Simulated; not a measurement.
# Ta2I4O2, PBE: a self-consistent calculation at fixed positions

Program: an electronic-structure code (development build), plane waves with its own PAW datasets. The cell is disordered. It was generated, and needn't be a real material.

## Input

Lengths are in Å, energies in eV and positions fractional. Keys for the starting density, mixing and convergence are left out.

```yaml
crystal:
  lattice:
    - [5.769313, 0.074331, 0.757841]
    - [-0.679659, 5.761912, 4.143414]
    - [0.166874, -1.174106, 6.115995]
  atoms:
    - { symbol: Ta, position: [0.492755, 0.560612, 0.956295] }
    - { symbol: Ta, position: [0.45848, 0.229832, 0.585346] }
    - { symbol: I, position: [0.924992, 0.966072, 0.775801] }
    - { symbol: I, position: [0.170145, 0.669431, 0.511632] }
    - { symbol: I, position: [0.968855, 0.296558, 0.09252] }
    - { symbol: I, position: [0.693869, 0.857939, 0.370198] }
    - { symbol: O, position: [0.858473, 0.52236, 0.336981] }
    - { symbol: O, position: [0.21586, 0.99069, 0.067147] }
kpoints:
  mp_grid: { grid: [3, 3, 3], shift: [0.5, 0.0, 0.0] }
magnetization:
  spin_polarized: false
scf:
  occupations: { method: fermi_dirac }
  lower_state_search: "off"
hamiltonian:
  pseudopotentials: { kind: paw }
  xc: pbe
basis:
  ecutwfc: 420
```

## Result

- Free energy: -51034.6363 eV per cell, -6379.3295 eV per atom (its zero depends on the PAW datasets)
- Energy extrapolated to zero smearing: -51034.4216 eV per cell
- Valence electrons: 106
- k-points at the start of the run: 14
- Spin: not polarised

Electrons near each atom are the smooth valence density's integral over a sphere (radii in Å: Ta 1.40, I 1.40, O 0.95). The spheres may overlap, only waves up to 11 Å⁻¹ are summed, and the values aren't ionic charges.

| Atom | Electrons |
|---|---|
| Ta 1 | 10.53 |
| Ta 2 | 10.45 |
| I 3 | 14.95 |
| I 4 | 14.90 |
| I 5 | 14.87 |
| I 6 | 14.95 |
| O 7 | 5.31 |
| O 8 | 5.31 |

Long-wave Fourier components of the smooth valence density, as the integral over the cell of the density times exp(-iG·r), in electrons:

| h k l | d, Å | Re | Im |
|---|---|---|---|
| 0 1 0 | 6.464 | 3.75 | 7.88 |
| 1 0 0 | 5.733 | 13.3 | 5.97 |
| 0 0 1 | 5.583 | -6.54 | -2.22 |
| 0 1 1 | 5.535 | -1.01 | -9.27 |
| 1 -1 0 | 4.470 | 7.71 | 11.1 |
| 1 0 1 | 4.393 | 15.3 | -1.15 |
| 1 1 1 | 4.200 | -5.11 | -12.1 |
| 1 1 0 | 4.129 | 5.79 | 6.77 |
| 1 -1 -1 | 3.795 | 5.43 | -3.73 |
| 1 0 -1 | 3.696 | -0.34 | 2.03 |
| 0 1 -1 | 3.549 | -1.94 | -23.7 |
| 0 2 1 | 3.512 | 23.9 | 14.4 |
| 1 -1 1 | 3.247 | 18.0 | 20.4 |
| 0 2 0 | 3.232 | 0.42 | 4.67 |

This state isn't known to be the ground state.
